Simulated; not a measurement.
# BaAlGeH, PBE: a self-consistent calculation at fixed positions

Program: an electronic-structure code (development build), plane waves with its own PAW datasets. The cell is a slab in vacuum. It was generated, and needn't be a real material.

## Input

Lengths are in Å, energies in eV and positions fractional. Keys for the starting density, mixing and convergence are left out.

```yaml
crystal:
  lattice:
    - [4.427619, 0.0, 0.0]
    - [2.200258, 3.841916, 0.0]
    - [0.0, 0.0, 20.69895183]
  atoms:
    - { symbol: Ba, position: [0.000812, 0.99631, 0.44507239] }
    - { symbol: Al, position: [0.689565, 0.664289, 0.58935119] }
    - { symbol: Ge, position: [0.335621, 0.331185, 0.56445577] }
    - { symbol: H, position: [0.693427, 0.690586, 0.41064881] }
kpoints:
  mp_grid: { grid: [5, 5, 1], shift: [0.5, 0.5, 0.0] }
magnetization:
  spin_polarized: false
scf:
  occupations: { method: fermi_dirac }
  lower_state_search: "off"
hamiltonian:
  pseudopotentials: { kind: paw }
  xc: pbe
efield:
  axis: 3
  dipole_correction: true
  amplitude: -0.091
basis:
  ecutwfc: 420
```

## Result

- Free energy: -10798.3479 eV per cell, -2699.5870 eV per atom (its zero depends on the PAW datasets)
- Energy extrapolated to zero smearing: -10798.3446 eV per cell
- Valence electrons: 28
- k-points at the start of the run: 13
- Spin: not polarised

Electrons near each atom are the smooth valence density's integral over a sphere (radii in Å: Ba 1.40, Al 1.40, Ge 1.40, H 0.66). The spheres may overlap, only waves up to 11 Å⁻¹ are summed, and the values aren't ionic charges.

| Atom | Electrons |
|---|---|
| Ba 1 | 7.34 |
| Al 2 | 1.86 |
| Ge 3 | 12.92 |
| H 4 | 0.63 |

Long-wave Fourier components of the smooth valence density, as the integral over the cell of the density times exp(-iG·r), in electrons:

| h k l | d, Å | Re | Im |
|---|---|---|---|
| 0 0 1 | 20.699 | -25.2 | 3.26 |
| 0 0 2 | 10.350 | 17.8 | -5.61 |
| 0 0 3 | 6.900 | -8.25 | 6.58 |
| 0 0 4 | 5.175 | -0.91 | -6.25 |
| 0 0 5 | 4.140 | 7.78 | 4.98 |
| 1 0 0 | 3.842 | -1.44 | -7.65 |
| 0 1 0 | 3.842 | -1.33 | -7.73 |
| 1 1 0 | 3.830 | -1.93 | 8.16 |
| 1 0 1 | 3.778 | 5.00 | 3.31 |
| 1 0 -1 | 3.778 | -2.59 | 10.9 |
| 0 1 1 | 3.777 | 5.02 | 3.42 |
| 0 1 -1 | 3.777 | -2.84 | 11.0 |
| 1 1 1 | 3.767 | -2.12 | -11.2 |
| 1 1 -1 | 3.767 | 5.33 | -3.93 |

This state isn't known to be the ground state.
